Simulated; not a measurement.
# Ga4Tm2C4B, a composed functional: a self-consistent calculation at fixed positions

Program: an electronic-structure code (development build), plane waves with its own PAW datasets. The cell is a crystal's, with a point defect. It was generated, and needn't be a real material.

## Input

Lengths are in Å, energies in eV and positions fractional. Keys for the starting density, mixing and convergence are left out.

```yaml
crystal:
  lattice:
    - [5.979691, 0.042558, 0.063361]
    - [0.042558, 5.970963, 0.078814]
    - [0.041329, 0.051408, 3.890497]
  atoms:
    - { symbol: Ga, position: [0.380644, 0.862374, 0.508055] }
    - { symbol: Ga, position: [0.106386, 0.381071, 0.488496] }
    - { symbol: Ga, position: [0.654111, 0.119743, 0.483555] }
    - { symbol: Ga, position: [0.856672, 0.618812, 0.511016] }
    - { symbol: Tm, position: [0.995092, 0.999339, 0.990901] }
    - { symbol: Tm, position: [0.509224, 0.491562, 0.018988] }
    - { symbol: C, position: [0.161834, 0.637413, 0.486635] }
    - { symbol: C, position: [0.366021, 0.158198, 0.524802] }
    - { symbol: C, position: [0.844703, 0.32597, 0.502489] }
    - { symbol: C, position: [0.666952, 0.836657, 0.501196] }
    - { symbol: B, position: [0.469091, 0.043306, 0.03528] }
kpoints:
  mp_grid: { grid: [3, 3, 5], shift: [0.0, 0.5, 0.5] }
magnetization:
  spin_polarized: false
scf:
  occupations: { method: fermi_dirac }
  lower_state_search: standard
hamiltonian:
  pseudopotentials: { kind: paw }
  xc: { exchange: r2scan, correlation: pbesol }
total_charge: 1
basis:
  ecutwfc: 500
```

## Result

- Free energy: -42213.9764 eV per cell, -3837.6342 eV per atom (its zero depends on the PAW datasets)
- Energy extrapolated to zero smearing: -42213.6917 eV per cell
- Valence electrons: 116
- k-points at the start of the run: 23
- Spin: not polarised

Electrons near each atom are the smooth valence density's integral over a sphere (radii in Å: Ga 1.40, Tm 1.40, C 1.06, B 1.15). The spheres may overlap, only waves up to 11 Å⁻¹ are summed, and the values aren't ionic charges.

| Atom | Electrons |
|---|---|
| Ga 1 | 13.90 |
| Ga 2 | 14.44 |
| Ga 3 | 14.43 |
| Ga 4 | 14.04 |
| Tm 5 | 20.77 |
| Tm 6 | 20.76 |
| C 7 | 4.38 |
| C 8 | 4.17 |
| C 9 | 4.66 |
| C 10 | 4.51 |
| B 11 | 2.60 |

Long-wave Fourier components of the smooth valence density, as its integral over the cell times exp(-iG·r), in electrons:

| h k l | d, Å | Re | Im |
|---|---|---|---|
| 1 0 0 | 5.978 | -1.39 | 5.28 |
| 0 1 0 | 5.969 | 1.15 | -1.11 |
| 1 1 0 | 4.253 | 12.3 | -1.02 |
| 1 -1 0 | 4.195 | 9.15 | 1.60 |
| 0 0 1 | 3.889 | -15.8 | -1.83 |
| 0 1 1 | 3.298 | 1.09 | 0.88 |
| 1 0 1 | 3.292 | -2.05 | 0.91 |
| 1 0 -1 | 3.229 | -2.55 | -4.96 |
| 0 1 -1 | 3.220 | 4.20 | -4.23 |
| 2 0 0 | 2.989 | 26.2 | 0.58 |
| 0 2 0 | 2.985 | 28.9 | 0.62 |
| 1 1 1 | 2.919 | 50.2 | 1.01 |
| 1 -1 -1 | 2.857 | 48.9 | -5.37 |
| 1 -1 1 | 2.847 | 51.6 | -4.95 |

This state isn't known to be the ground state.
